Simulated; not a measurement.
# Dy2Cd2, r2SCAN: a self-consistent calculation at fixed positions

Program: an electronic-structure code (development build), plane waves with its own PAW datasets. The cell is a known structure type with other elements put in, at an estimated volume. It was generated, and needn't be a real material.

## Input

Lengths are in Å, energies in eV and positions fractional. Keys for the starting density, mixing and convergence are left out.

```yaml
crystal:
  lattice:
    - [3.71045171, 3.71045171, 0.0]
    - [3.71045171, -3.71045171, 0.0]
    - [0.0, 0.0, 3.71045171]
  atoms:
    - { symbol: Dy, position: [0.0, 0.0, 0.0], spin: 5.0 }
    - { symbol: Dy, position: [0.5, 0.5, 0.0], spin: -5.0 }
    - { symbol: Cd, position: [0.0, 0.5, 0.5], spin: 0.0 }
    - { symbol: Cd, position: [0.5, 0.0, 0.5], spin: 0.0 }
kpoints:
  mp_grid: { grid: [4, 4, 5], shift: [0.0, 0.0, 0.5] }
magnetization:
  spin_polarized: true
scf:
  occupations: { method: fermi_dirac }
hamiltonian:
  pseudopotentials: { kind: paw }
  xc: r2scan
basis:
  ecutwfc: 500
```

## Result

- Free energy: -37774.3861 eV per cell, -9443.5965 eV per atom (its zero depends on the PAW datasets)
- Energy extrapolated to zero smearing: -37774.2798 eV per cell
- Valence electrons: 80
- k-points at the start of the run: 42 (the crystal's symmetry wasn't imposed)
- Spin: collinear
- Total spin moment of the cell: about 0.0 μB

Electrons near each atom are the smooth valence density's integral over a sphere (radii in Å: Dy 1.40, Cd 1.40). The spheres may overlap, only waves up to 11 Å⁻¹ are summed, and the values aren't ionic charges. The spin moments are the program's own, from other spheres that don't overlap.

| Atom | Electrons | Spin moment, μB |
|---|---|---|
| Dy 1 | 17.78 | 4.76 |
| Dy 2 | 17.78 | -4.76 |
| Cd 3 | 18.88 | 0.00 |
| Cd 4 | 18.88 | 0.00 |

Long-wave Fourier components of the smooth valence density, as its integral over the cell times exp(-iG·r), in electrons:

| h k l | d, Å | Re | Im |
|---|---|---|---|
| 1 1 0 | 3.711 | -1.93 | 0.00 |
| 0 0 1 | 3.711 | -1.89 | 0.00 |
| 1 -1 0 | 3.711 | -1.93 | 0.00 |
| 1 1 1 | 2.624 | 47.0 | 0.00 |
| 1 1 -1 | 2.624 | 47.0 | 0.00 |
| 2 0 0 | 2.624 | 47.0 | 0.00 |
| 0 2 0 | 2.624 | 47.0 | 0.00 |
| 1 -1 1 | 2.624 | 47.0 | 0.00 |
| 1 -1 -1 | 2.624 | 47.0 | 0.00 |
| 0 2 1 | 2.142 | -0.94 | 0.00 |
| 0 2 -1 | 2.142 | -0.94 | 0.00 |
| 2 0 1 | 2.142 | -0.90 | 0.00 |
| 2 0 -1 | 2.142 | -0.90 | 0.00 |
| 2 2 0 | 1.855 | 32.3 | 0.00 |

This state isn't known to be the ground state. An open f shell has many self-consistent states, and a run often ends in a higher one.
